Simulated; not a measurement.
# Nb3O3CdCo3N, r2SCAN: a self-consistent calculation at fixed positions

Program: an electronic-structure code (development build), plane waves with its own PAW datasets. The cell is a stack of two films. It was generated, and needn't be a real material.

## Input

Lengths are in Å, energies in eV and positions fractional. Keys for the starting density, mixing and convergence are left out.

```yaml
crystal:
  lattice:
    - [4.197839, -0.054572, -0.012553]
    - [-0.054572, 4.131482, -0.054936]
    - [-0.025885, -0.113279, 8.482377]
  atoms:
    - { symbol: Nb, position: [0.615433, 0.672784, 0.424555] }
    - { symbol: Nb, position: [0.069335, 0.188696, 0.414112] }
    - { symbol: Nb, position: [0.110084, 0.613324, 0.127485] }
    - { symbol: O, position: [0.628271, 0.661323, 0.160217] }
    - { symbol: O, position: [0.603027, 0.153202, 0.409656] }
    - { symbol: O, position: [0.120402, 0.113693, 0.116563] }
    - { symbol: Cd, position: [0.759558, 0.212206, 0.701397] }
    - { symbol: Co, position: [0.355315, 0.628184, 0.65981] }
    - { symbol: Co, position: [0.844703, 0.596522, 0.866092] }
    - { symbol: Co, position: [0.30746, 0.15583, 0.869898] }
    - { symbol: "N", position: [0.35387, 0.660541, 0.858778] }
  symmetry: { detect: false, time_reversal: true }
kpoints:
  mp_grid: { grid: [4, 4, 2], shift: [0.5, 0.0, 0.0] }
magnetization:
  spin_polarized: true
scf:
  occupations: { method: cold, width: 0.062 }
  lower_state_search: "off"
hamiltonian:
  pseudopotentials: { kind: paw }
  xc: r2scan
basis:
  ecutwfc: 500
```

## Result

- Free energy: -39441.5271 eV per cell, -3585.5934 eV per atom (its zero depends on the PAW datasets)
- Energy extrapolated to zero smearing: -39441.5279 eV per cell
- Valence electrons: 133
- k-points at the start of the run: 16
- Spin: collinear
- Total spin moment of the cell: about 1.5 μB

Electrons near each atom are the smooth valence density's integral over a sphere (radii in Å: Nb 1.40, O 0.95, Cd 1.40, Co 1.39, N 1.02). The spheres may overlap, only waves up to 11 Å⁻¹ are summed, and the values aren't ionic charges. The spin moments are the program's own, from other spheres that don't overlap.

| Atom | Electrons | Spin moment, μB |
|---|---|---|
| Nb 1 | 11.67 | 0.04 |
| Nb 2 | 11.47 | -0.05 |
| Nb 3 | 11.39 | -0.14 |
| O 4 | 5.70 | 0.00 |
| O 5 | 5.89 | -0.01 |
| O 6 | 5.70 | -0.01 |
| Cd 7 | 19.32 | -0.01 |
| Co 8 | 17.55 | -0.87 |
| Co 9 | 17.06 | 1.18 |
| Co 10 | 16.65 | 1.65 |
| N 11 | 5.03 | 0.02 |

Long-wave Fourier components of the smooth valence density, as its integral over the cell times exp(-iG·r), in electrons:

| h k l | d, Å | Re | Im |
|---|---|---|---|
| 0 0 1 | 8.480 | 0.63 | 27.6 |
| 0 0 2 | 4.240 | -12.8 | 11.6 |
| 1 0 0 | 4.197 | -2.89 | -0.24 |
| 0 1 0 | 4.129 | -15.7 | -3.17 |
| 1 0 -1 | 3.771 | 15.0 | -1.44 |
| 0 1 -1 | 3.752 | -12.2 | 11.7 |
| 1 0 1 | 3.752 | 9.47 | -19.2 |
| 0 1 1 | 3.674 | 4.27 | -0.94 |
| 0 1 -2 | 2.999 | -5.96 | -3.45 |
| 1 0 -2 | 2.993 | 7.73 | -5.82 |
| 1 -1 0 | 2.983 | 0.57 | 2.87 |
| 1 0 2 | 2.973 | -2.61 | -5.80 |
| 0 1 2 | 2.919 | 13.8 | 9.74 |
| 1 1 0 | 2.905 | 1.43 | -14.6 |

This state isn't known to be the ground state.
